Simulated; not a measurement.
# H3LiEu, a composed functional: a self-consistent calculation at fixed positions

Program: an electronic-structure code (development build), plane waves with its own PAW datasets. The cell matches entry 1521435 of the Crystallography Open Database, at 1.032 times its volume per atom.

## Input

Lengths are in Å, energies in eV and positions fractional. Keys for the starting density, mixing and convergence are left out.

```yaml
crystal:
  lattice:
    - [3.82739799, 0.0, 0.0]
    - [0.0, 3.82739799, 0.0]
    - [0.0, 0.0, 3.82739799]
  atoms:
    - { symbol: H, position: [0.5, 0.0, 0.0] }
    - { symbol: H, position: [0.0, 0.5, 0.0] }
    - { symbol: H, position: [0.0, 0.0, 0.5] }
    - { symbol: Li, position: [0.0, 0.0, 0.0] }
    - { symbol: Eu, position: [0.5, 0.5, 0.5] }
kpoints:
  mp_grid: { grid: [5, 5, 5], shift: [0.5, 0.5, 0.5] }
magnetization:
  spin_polarized: false
scf:
  occupations: { method: fermi_dirac }
  lower_state_search: "off"
hamiltonian:
  pseudopotentials: { kind: paw }
  xc:
    exchange: { pbe: { weight: 1.0, kappa: 0.747, mu: 0.2394 } }
    correlation: lyp
basis:
  ecutwfc: 420
```

## Result

- Free energy: -9028.4190 eV per cell, -1805.6838 eV per atom (its zero depends on the PAW datasets)
- Energy extrapolated to zero smearing: -9028.2238 eV per cell
- Valence electrons: 23
- k-points at the start of the run: 10
- Spin: not polarised

Electrons near each atom are the smooth valence density's integral over a sphere (radii in Å: H 0.66, Li 1.40, Eu 1.40). The spheres may overlap, only waves up to 11 Å⁻¹ are summed, and the values aren't ionic charges.

| Atom | Electrons |
|---|---|
| H 1 | 0.66 |
| H 2 | 0.66 |
| H 3 | 0.66 |
| Li 4 | 3.05 |
| Eu 5 | 14.72 |

Long-wave Fourier components of the smooth valence density, as its integral over the cell times exp(-iG·r), in electrons:

| h k l | d, Å | Re | Im |
|---|---|---|---|
| 0 0 1 | 3.827 | -8.56 | 0.00 |
| 0 1 0 | 3.827 | -8.56 | 0.00 |
| 1 0 0 | 3.827 | -8.56 | 0.00 |
| 0 1 1 | 2.706 | 9.86 | 0.00 |
| 0 1 -1 | 2.706 | 9.86 | 0.00 |
| 1 0 1 | 2.706 | 9.86 | 0.00 |
| 1 0 -1 | 2.706 | 9.86 | 0.00 |
| 1 1 0 | 2.706 | 9.86 | 0.00 |
| 1 -1 0 | 2.706 | 9.86 | 0.00 |
| 1 1 1 | 2.210 | -7.09 | 0.00 |
| 1 1 -1 | 2.210 | -7.09 | 0.00 |
| 1 -1 1 | 2.210 | -7.09 | 0.00 |
| 1 -1 -1 | 2.210 | -7.09 | 0.00 |
| 0 0 2 | 1.914 | 8.39 | 0.00 |

A later search on this cell and these settings reached a state 3.4 meV per atom lower, so the state above isn't the ground state.
